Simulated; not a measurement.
# Sr2N4H8, r2SCAN: a self-consistent calculation at fixed positions

Program: an electronic-structure code (development build), plane waves with its own PAW datasets. The cell is strained, with displaced atoms. It was generated, and needn't be a real material.

## Input

Lengths are in Å, energies in eV and positions fractional. Keys for the starting density, mixing and convergence are left out.

```yaml
crystal:
  lattice:
    - [-0.043677, 5.330033, -0.016798]
    - [5.318211, -0.043677, 0.020105]
    - [2.617148, 2.659988, -5.279344]
  atoms:
    - { symbol: Sr, position: [0.999673, 0.026665, 0.988385] }
    - { symbol: Sr, position: [0.731138, 0.226073, 0.516479] }
    - { symbol: "N", position: [0.223256, 0.251137, 0.537279] }
    - { symbol: "N", position: [0.977381, 0.479741, 0.038148] }
    - { symbol: "N", position: [0.517612, 0.021641, 0.9697] }
    - { symbol: "N", position: [0.773351, 0.784433, 0.45504] }
    - { symbol: H, position: [0.854174, 0.70773, 0.610528] }
    - { symbol: H, position: [0.454326, 0.790094, 0.090327] }
    - { symbol: H, position: [0.534447, 0.685784, 0.606417] }
    - { symbol: H, position: [0.428035, 0.107945, 0.104947] }
    - { symbol: H, position: [0.871569, 0.547364, 0.904158] }
    - { symbol: H, position: [0.300198, 0.138581, 0.404012] }
    - { symbol: H, position: [0.219789, 0.568386, 0.876523] }
    - { symbol: H, position: [0.299811, 0.455032, 0.41159] }
kpoints:
  mp_grid: { grid: [4, 4, 4], shift: [0.0, 0.0, 0.0] }
magnetization:
  spin_polarized: false
scf:
  occupations: { method: fermi_dirac, width: 0.0177 }
  lower_state_search: "off"
hamiltonian:
  pseudopotentials: { kind: paw }
  xc: r2scan
basis:
  ecutwfc: 500
```

## Result

- Free energy: -8783.4907 eV per cell, -627.3922 eV per atom (its zero depends on the PAW datasets)
- Energy extrapolated to zero smearing: -8783.4907 eV per cell
- Valence electrons: 48
- k-points at the start of the run: 36
- Spin: not polarised

Electrons near each atom are the smooth valence density's integral over a sphere (radii in Å: Sr 1.40, N 1.02, H 0.66). The spheres may overlap, only waves up to 11 Å⁻¹ are summed, and the values aren't ionic charges.

| Atom | Electrons |
|---|---|
| Sr 1 | 8.16 |
| Sr 2 | 8.15 |
| N 3 | 5.16 |
| N 4 | 4.95 |
| N 5 | 5.14 |
| N 6 | 4.97 |
| H 7 | 0.74 |
| H 8 | 0.81 |
| H 9 | 0.74 |
| H 10 | 0.85 |
| H 11 | 0.76 |
| H 12 | 0.74 |
| H 13 | 0.71 |
| H 14 | 0.99 |

Long-wave Fourier components of the smooth valence density, as the integral over the cell of the density times exp(-iG·r), in electrons:

| h k l | d, Å | Re | Im |
|---|---|---|---|
| 0 0 1 | 5.281 | 0.07 | 1.11 |
| 1 0 1 | 4.770 | 6.69 | -5.94 |
| 0 1 0 | 4.764 | 7.60 | -8.04 |
| 1 0 0 | 4.746 | 6.17 | 6.75 |
| 0 1 1 | 4.735 | 6.72 | 5.69 |
| 1 -1 0 | 3.796 | 0.02 | 1.94 |
| 1 1 1 | 3.734 | 0.00 | -2.10 |
| 1 -1 1 | 3.096 | -6.68 | -0.58 |
| 1 -1 -1 | 3.068 | -6.15 | -0.30 |
| 1 1 0 | 3.050 | -6.38 | 0.96 |
| 1 1 2 | 3.047 | -6.33 | 0.76 |
| 1 0 2 | 2.946 | 3.30 | 4.00 |
| 0 1 -1 | 2.946 | 2.18 | 2.62 |
| 1 0 -1 | 2.929 | 3.63 | -3.24 |

This state isn't known to be the ground state.
